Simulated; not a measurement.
# Lu2Ge2Dy2, a composed functional: a self-consistent calculation at fixed positions

Program: an electronic-structure code (development build), plane waves with its own PAW datasets. The cell is a known structure type with other elements put in, at an estimated volume. It was generated, and needn't be a real material.

## Input

Lengths are in Å, energies in eV and positions fractional. Keys for the starting density, mixing and convergence are left out.

```yaml
crystal:
  lattice:
    - [4.232002, 0.0, 0.0]
    - [0.0, 4.232002, 0.0]
    - [0.0, 0.0, 7.979327]
  atoms:
    - { symbol: Lu, position: [0.75, 0.25, 0.0] }
    - { symbol: Lu, position: [0.25, 0.75, 0.0] }
    - { symbol: Ge, position: [0.25, 0.25, 0.259] }
    - { symbol: Ge, position: [0.75, 0.75, 0.741] }
    - { symbol: Dy, position: [0.25, 0.25, 0.656] }
    - { symbol: Dy, position: [0.75, 0.75, 0.344] }
kpoints:
  mp_grid: { grid: [4, 4, 3], shift: [0.5, 0.5, 0.0] }
magnetization:
  spin_polarized: false
scf:
  occupations: { method: fermi_dirac, width: 0.0554 }
  lower_state_search: "off"
hamiltonian:
  pseudopotentials: { kind: paw }
  xc: { exchange: slater, correlation: none }
basis:
  ecutwfc: 420
```

## Result

- Free energy: -57279.9851 eV per cell, -9546.6642 eV per atom (its zero depends on the PAW datasets)
- Energy extrapolated to zero smearing: -57279.6007 eV per cell
- Valence electrons: 118
- k-points at the start of the run: 6
- Spin: not polarised

Electrons near each atom are the smooth valence density's integral over a sphere (radii in Å: Lu 1.40, Ge 1.40, Dy 1.40). The spheres may overlap, only waves up to 11 Å⁻¹ are summed, and the values aren't ionic charges.

| Atom | Electrons |
|---|---|
| Lu 1 | 23.09 |
| Lu 2 | 23.09 |
| Ge 3 | 13.09 |
| Ge 4 | 13.09 |
| Dy 5 | 17.87 |
| Dy 6 | 17.87 |

Long-wave Fourier components of the smooth valence density, as its integral over the cell times exp(-iG·r), in electrons:

| h k l | d, Å | Re | Im |
|---|---|---|---|
| 0 0 1 | 7.979 | 24.9 | 0.00 |
| 0 0 2 | 3.990 | 5.77 | 0.00 |
| 0 1 1 | 3.739 | 2.34 | 0.00 |
| 0 1 -1 | 3.739 | -2.34 | 0.00 |
| 1 0 1 | 3.739 | 2.34 | 0.00 |
| 1 0 -1 | 3.739 | -2.34 | 0.00 |
| 1 1 0 | 2.993 | -10.4 | 0.00 |
| 1 -1 0 | 2.993 | 10.4 | 0.00 |
| 0 1 2 | 2.903 | -20.6 | 0.00 |
| 0 1 -2 | 2.903 | 20.6 | 0.00 |
| 1 0 2 | 2.903 | -20.6 | 0.00 |
| 1 0 -2 | 2.903 | 20.6 | 0.00 |
| 1 1 1 | 2.802 | 47.2 | 0.00 |
| 1 1 -1 | 2.802 | 47.2 | 0.00 |

This state isn't known to be the ground state.
